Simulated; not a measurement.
# Te4Sc4, r2SCAN: a self-consistent calculation at fixed positions

Program: an electronic-structure code (development build), plane waves with its own PAW datasets. The cell is a slab in vacuum. It was generated, and needn't be a real material.

## Input

Lengths are in Å, energies in eV and positions fractional. Keys for the starting density, mixing and convergence are left out.

```yaml
crystal:
  lattice:
    - [6.985084, 0.0, 0.0]
    - [-0.036598, 13.614928, 0.0]
    - [0.0, 0.0, 10.902464]
  atoms:
    - { symbol: Te, position: [0.384345, 0.272293, 0.088301] }
    - { symbol: Te, position: [0.103003, 0.757319, 0.11085] }
    - { symbol: Te, position: [0.765511, 0.98582, 0.08011] }
    - { symbol: Te, position: [0.720493, 0.50607, 0.062697] }
    - { symbol: Sc, position: [0.43143, 0.615942, 0.09417] }
    - { symbol: Sc, position: [0.086111, 0.129189, 0.09517] }
    - { symbol: Sc, position: [0.394274, 0.877193, 0.088655] }
    - { symbol: Sc, position: [0.061053, 0.375651, 0.09146] }
kpoints:
  mp_grid: { grid: [3, 2, 1], shift: [0.5, 0.5, 0.0] }
magnetization:
  spin_polarized: false
scf:
  occupations: { method: fermi_dirac, width: 0.0874 }
  lower_state_search: "off"
hamiltonian:
  pseudopotentials: { kind: paw }
  xc: r2scan
basis:
  ecutwfc: 500
```

## Result

- Free energy: -36539.8321 eV per cell, -4567.4790 eV per atom (its zero depends on the PAW datasets)
- Energy extrapolated to zero smearing: -36539.7641 eV per cell
- Valence electrons: 108
- k-points at the start of the run: 3
- Spin: not polarised

Electrons near each atom are the smooth valence density's integral over a sphere (radii in Å: Te 1.40, Sc 1.40). The spheres may overlap, only waves up to 11 Å⁻¹ are summed, and the values aren't ionic charges.

| Atom | Electrons |
|---|---|
| Te 1 | 14.16 |
| Te 2 | 14.15 |
| Te 3 | 14.09 |
| Te 4 | 14.22 |
| Sc 5 | 9.34 |
| Sc 6 | 9.22 |
| Sc 7 | 9.31 |
| Sc 8 | 9.31 |

Long-wave Fourier components of the smooth valence density, as its integral over the cell times exp(-iG·r), in electrons:

| h k l | d, Å | Re | Im |
|---|---|---|---|
| 0 1 0 | 13.615 | -1.99 | 1.45 |
| 0 0 1 | 10.902 | 86.9 | -53.8 |
| 0 1 1 | 8.510 | -0.22 | -0.38 |
| 0 1 -1 | 8.510 | -4.51 | 0.57 |
| 1 0 0 | 6.985 | 0.28 | -7.61 |
| 0 2 0 | 6.808 | 1.11 | 6.78 |
| 1 -1 0 | 6.222 | 8.30 | -0.54 |
| 1 1 0 | 6.208 | 4.43 | -1.17 |
| 1 0 1 | 5.881 | -8.75 | -5.88 |
| 1 0 -1 | 5.881 | 6.90 | -2.16 |
| 0 2 1 | 5.774 | 6.61 | 9.19 |
| 0 2 -1 | 5.774 | 0.20 | 2.08 |
| 0 0 2 | 5.451 | 39.2 | -78.8 |
| 1 -1 1 | 5.404 | 7.74 | -3.32 |

This state isn't known to be the ground state.
